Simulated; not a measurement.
# PrB2, PBE: a self-consistent calculation at fixed positions

Program: an electronic-structure code (development build), plane waves with its own PAW datasets. The cell is a known structure type with other elements put in, at an estimated volume. It was generated, and needn't be a real material.

## Input

Lengths are in Å, energies in eV and positions fractional. Keys for the starting density, mixing and convergence are left out.

```yaml
crystal:
  lattice:
    - [0.0, 2.896291, 2.896291]
    - [2.896291, 0.0, 2.896291]
    - [2.896291, 2.896291, 0.0]
  atoms:
    - { symbol: Pr, position: [0.0, 0.0, 0.0] }
    - { symbol: B, position: [0.25, 0.25, 0.25] }
    - { symbol: B, position: [0.75, 0.75, 0.75] }
kpoints:
  mp_grid: { grid: [5, 5, 5], shift: [0.0, 0.0, 0.0] }
magnetization:
  spin_polarized: false
scf:
  occupations: { method: fermi_dirac }
  lower_state_search: "off"
hamiltonian:
  pseudopotentials: { kind: paw }
  xc: pbe
basis:
  ecutwfc: 420
```

## Result

- Free energy: -7242.9915 eV per cell, -2414.3305 eV per atom (its zero depends on the PAW datasets)
- Energy extrapolated to zero smearing: -7242.8763 eV per cell
- Valence electrons: 19
- k-points at the start of the run: 10
- Spin: not polarised

Electrons near each atom are the smooth valence density's integral over a sphere (radii in Å: Pr 1.40, B 1.15). The spheres may overlap, only waves up to 11 Å⁻¹ are summed, and the values aren't ionic charges.

| Atom | Electrons |
|---|---|
| Pr 1 | 10.73 |
| B 2 | 2.48 |
| B 3 | 2.48 |

Long-wave Fourier components of the smooth valence density, as its integral over the cell times exp(-iG·r), in electrons:

| h k l | d, Å | Re | Im |
|---|---|---|---|
| 0 0 1 | 3.344 | 6.40 | 0.00 |
| 0 1 0 | 3.344 | 6.40 | 0.00 |
| 1 0 0 | 3.344 | 6.40 | 0.00 |
| 1 1 1 | 3.344 | 6.40 | 0.00 |
| 0 1 1 | 2.896 | 2.79 | 0.00 |
| 1 0 1 | 2.896 | 2.79 | 0.00 |
| 1 1 0 | 2.896 | 2.79 | 0.00 |
| 0 1 -1 | 2.048 | 3.42 | 0.00 |
| 1 0 -1 | 2.048 | 3.42 | 0.00 |
| 1 1 2 | 2.048 | 3.42 | 0.00 |
| 1 2 1 | 2.048 | 3.42 | 0.00 |
| 1 -1 0 | 2.048 | 3.42 | 0.00 |
| 2 1 1 | 2.048 | 3.42 | 0.00 |
| 0 1 2 | 1.746 | 1.33 | 0.00 |

This state isn't known to be the ground state.
